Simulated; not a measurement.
# Zr2Mo4, PBEsol with spin-orbit coupling: a self-consistent calculation at fixed positions

Program: an electronic-structure code (development build), plane waves with its own PAW datasets. The cell is a known structure type with other elements put in, at an estimated volume. It was generated, and needn't be a real material.

## Input

Lengths are in Å, energies in eV and positions fractional. Keys for the starting density, mixing and convergence are left out.

```yaml
crystal:
  lattice:
    - [0.0, 3.767475, 3.767475]
    - [3.767475, 0.0, 3.767475]
    - [3.767475, 3.767475, 0.0]
  atoms:
    - { symbol: Zr, position: [0.0, 0.0, 0.0] }
    - { symbol: Zr, position: [0.25, 0.25, 0.25] }
    - { symbol: Mo, position: [0.625, 0.625, 0.625] }
    - { symbol: Mo, position: [0.125, 0.625, 0.625] }
    - { symbol: Mo, position: [0.625, 0.625, 0.125] }
    - { symbol: Mo, position: [0.625, 0.125, 0.625] }
kpoints:
  mp_grid: { grid: [4, 4, 4], shift: [0.0, 0.0, 0.0] }
magnetization:
  noncollinear: true
  spin_orbit: true
scf:
  occupations: { method: gaussian, width: 0.0119 }
hamiltonian:
  pseudopotentials: { kind: paw_fr }
  xc: pbesol
basis:
  ecutwfc: 420
```

## Result

- Free energy: -27854.2936 eV per cell, -4642.3823 eV per atom (its zero depends on the PAW datasets)
- Energy extrapolated to zero smearing: -27854.2936 eV per cell
- Valence electrons: 80
- k-points at the start of the run: 8
- Spin: spinor wavefunctions, with every site's spin moment under 0.01 μB

Electrons near each atom are the smooth valence density's integral over a sphere (radii in Å: Zr 1.40, Mo 1.40). The spheres may overlap, only waves up to 11 Å⁻¹ are summed, and the values aren't ionic charges.

| Atom | Electrons |
|---|---|
| Zr 1 | 10.03 |
| Zr 2 | 10.03 |
| Mo 3 | 12.92 |
| Mo 4 | 12.92 |
| Mo 5 | 12.92 |
| Mo 6 | 12.92 |

Long-wave Fourier components of the smooth valence density, as its integral over the cell times exp(-iG·r), in electrons:

| h k l | d, Å | Re | Im |
|---|---|---|---|
| 0 0 1 | 4.350 | -6.35 | 6.35 |
| 0 1 0 | 4.350 | -6.35 | 6.35 |
| 1 0 0 | 4.350 | -6.35 | 6.35 |
| 1 1 1 | 4.350 | -6.35 | -6.35 |
| 1 1 2 | 2.664 | 10.1 | 0.00 |
| 1 2 1 | 2.664 | 10.1 | 0.00 |
| 1 -1 0 | 2.664 | 10.1 | 0.00 |
| 2 1 1 | 2.664 | 10.1 | 0.00 |
| 0 1 -1 | 2.664 | 10.1 | 0.00 |
| 1 0 -1 | 2.664 | 10.1 | 0.00 |
| 1 2 2 | 2.272 | 11.5 | -11.5 |
| 2 1 2 | 2.272 | 11.5 | -11.5 |
| 2 2 1 | 2.272 | 11.5 | -11.5 |
| 0 1 2 | 2.272 | 11.5 | 11.5 |

This state isn't known to be the ground state.
